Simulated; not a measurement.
# FeMnCu2S4, r2SCAN: a self-consistent calculation at fixed positions

Program: an electronic-structure code (development build), plane waves with its own PAW datasets. The cell is a known structure type with other elements put in, at an estimated volume. It was generated, and needn't be a real material.

## Input

Lengths are in Å, energies in eV and positions fractional. Keys for the starting density, mixing and convergence are left out.

```yaml
crystal:
  lattice:
    - [0.0, 5.23258526, 0.0]
    - [5.23258526, 0.0, 0.0]
    - [2.61629312, 2.61629312, -5.13914657]
  atoms:
    - { symbol: Fe, position: [0.0, 0.0, 0.0], spin: 4.0 }
    - { symbol: Mn, position: [0.5, 0.5, 0.0], spin: -4.5 }
    - { symbol: Cu, position: [0.25, 0.75, 0.5], spin: 1.0 }
    - { symbol: Cu, position: [0.75, 0.25, 0.5], spin: -1.0 }
    - { symbol: S, position: [0.377, 0.377, 0.736] }
    - { symbol: S, position: [0.623, 0.113, 0.264] }
    - { symbol: S, position: [0.887, 0.887, 0.736] }
    - { symbol: S, position: [0.113, 0.623, 0.264] }
kpoints:
  mp_grid: { grid: [4, 4, 4], shift: [0.0, 0.0, 0.0] }
magnetization:
  spin_polarized: true
scf:
  occupations: { method: tetrahedron }
hamiltonian:
  pseudopotentials: { kind: paw }
  xc: r2scan
basis:
  ecutwfc: 500
```

## Result

- Free energy: -25280.2437 eV per cell, -3160.0305 eV per atom (its zero depends on the PAW datasets)
- Valence electrons: 93
- k-points at the start of the run: 14
- Spin: collinear
- Total spin moment of the cell: about 1.0 μB

Electrons near each atom are the smooth valence density's integral over a sphere (radii in Å: Fe 1.40, Mn 1.40, Cu 1.40, S 1.32). The spheres may overlap, only waves up to 11 Å⁻¹ are summed, and the values aren't ionic charges. The spin moments are the program's own, from other spheres that don't overlap.

| Atom | Electrons | Spin moment, μB |
|---|---|---|
| Fe 1 | 15.62 | 3.44 |
| Mn 2 | 14.38 | -3.70 |
| Cu 3 | 19.02 | 0.25 |
| Cu 4 | 19.02 | 0.25 |
| S 5 | 5.62 | 0.15 |
| S 6 | 5.62 | 0.15 |
| S 7 | 5.62 | 0.15 |
| S 8 | 5.62 | 0.15 |

Long-wave Fourier components of the smooth valence density, as its integral over the cell times exp(-iG·r), in electrons:

| h k l | d, Å | Re | Im |
|---|---|---|---|
| 0 0 1 | 5.139 | -9.03 | 0.00 |
| 0 1 0 | 4.663 | 1.38 | 0.00 |
| 1 0 1 | 4.663 | 1.38 | 0.00 |
| 0 1 1 | 4.663 | 1.38 | 0.00 |
| 1 0 0 | 4.663 | 1.38 | 0.00 |
| 1 -1 0 | 3.700 | -7.54 | 0.00 |
| 1 1 1 | 3.700 | -7.54 | 0.00 |
| 1 -1 1 | 3.003 | 50.7 | 10.6 |
| 1 1 0 | 3.003 | 50.7 | 10.6 |
| 1 1 2 | 3.003 | 50.7 | -10.6 |
| 1 -1 -1 | 3.003 | 50.7 | -10.6 |
| 0 1 -1 | 2.866 | 0.72 | 0.00 |
| 1 0 2 | 2.866 | 0.72 | 0.00 |
| 0 1 2 | 2.866 | 0.72 | 0.00 |

This state isn't known to be the ground state.
